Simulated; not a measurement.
# Lu2O6B2Rb2Au2, RPBE: a self-consistent calculation at fixed positions

Program: an electronic-structure code (development build), plane waves with its own PAW datasets. The cell is a stack of two films. It was generated, and needn't be a real material.

## Input

Lengths are in Å, energies in eV and positions fractional. Keys for the starting density, mixing and convergence are left out.

```yaml
crystal:
  lattice:
    - [4.867319, -0.027353, 0.114377]
    - [2.409969, 3.941277, 0.059051]
    - [0.319759, 0.006011, 13.598234]
  atoms:
    - { symbol: Lu, position: [0.429204, 0.898866, 0.156709] }
    - { symbol: Lu, position: [0.708199, 0.287248, 0.377327] }
    - { symbol: O, position: [0.485447, 0.543924, 0.070123] }
    - { symbol: O, position: [0.754869, 0.971564, 0.056567] }
    - { symbol: O, position: [0.05801, 0.227829, 0.053912] }
    - { symbol: O, position: [0.380588, 0.300004, 0.261254] }
    - { symbol: O, position: [0.092756, 0.870989, 0.271012] }
    - { symbol: O, position: [0.824983, 0.568696, 0.270381] }
    - { symbol: B, position: [0.774661, 0.257346, 0.050043] }
    - { symbol: B, position: [0.082221, 0.595365, 0.264137] }
    - { symbol: Rb, position: [0.280015, 0.707635, 0.643036] }
    - { symbol: Rb, position: [0.586453, 0.07032, 0.89845] }
    - { symbol: Au, position: [0.609011, 0.01632, 0.519827] }
    - { symbol: Au, position: [0.916175, 0.329818, 0.768481] }
kpoints:
  mp_grid: { grid: [4, 5, 2], shift: [0.0, 0.5, 0.0] }
magnetization:
  spin_polarized: false
scf:
  occupations: { method: fermi_dirac }
  lower_state_search: "off"
hamiltonian:
  pseudopotentials: { kind: paw }
  xc: rpbe
basis:
  ecutwfc: 420
```

## Result

- Free energy: -66103.0111 eV per cell, -4721.6437 eV per atom (its zero depends on the PAW datasets)
- Energy extrapolated to zero smearing: -66102.9447 eV per cell
- Valence electrons: 148
- k-points at the start of the run: 22
- Spin: not polarised

Electrons near each atom are the smooth valence density's integral over a sphere (radii in Å: Lu 1.40, O 0.95, B 1.15, Rb 1.40, Au 1.40). The spheres may overlap, only waves up to 11 Å⁻¹ are summed, and the values aren't ionic charges.

| Atom | Electrons |
|---|---|
| Lu 1 | 23.28 |
| Lu 2 | 22.96 |
| O 3 | 5.95 |
| O 4 | 5.89 |
| O 5 | 5.89 |
| O 6 | 5.90 |
| O 7 | 5.96 |
| O 8 | 5.97 |
| B 9 | 5.74 |
| B 10 | 5.92 |
| Rb 11 | 7.54 |
| Rb 12 | 7.60 |
| Au 13 | 17.93 |
| Au 14 | 17.86 |

Long-wave Fourier components of the smooth valence density, as its integral over the cell times exp(-iG·r), in electrons:

| h k l | d, Å | Re | Im |
|---|---|---|---|
| 0 0 1 | 13.587 | -1.47 | -32.8 |
| 0 0 2 | 6.793 | -12.4 | -7.88 |
| 0 0 3 | 4.529 | -8.52 | -18.5 |
| 1 0 0 | 4.164 | -23.3 | 26.7 |
| 1 1 0 | 4.121 | 5.95 | -13.0 |
| 1 0 1 | 4.026 | 1.96 | 5.56 |
| 1 1 1 | 3.989 | -11.0 | -24.1 |
| 0 1 0 | 3.955 | 18.8 | -21.1 |
| 1 0 -1 | 3.938 | 3.36 | -38.2 |
| 1 1 -1 | 3.900 | -10.2 | -15.1 |
| 0 1 1 | 3.799 | 10.1 | 1.16 |
| 0 1 -1 | 3.796 | -3.57 | 19.1 |
| 1 0 2 | 3.615 | -49.0 | 27.8 |
| 1 1 2 | 3.589 | -18.1 | 43.3 |

This state isn't known to be the ground state.
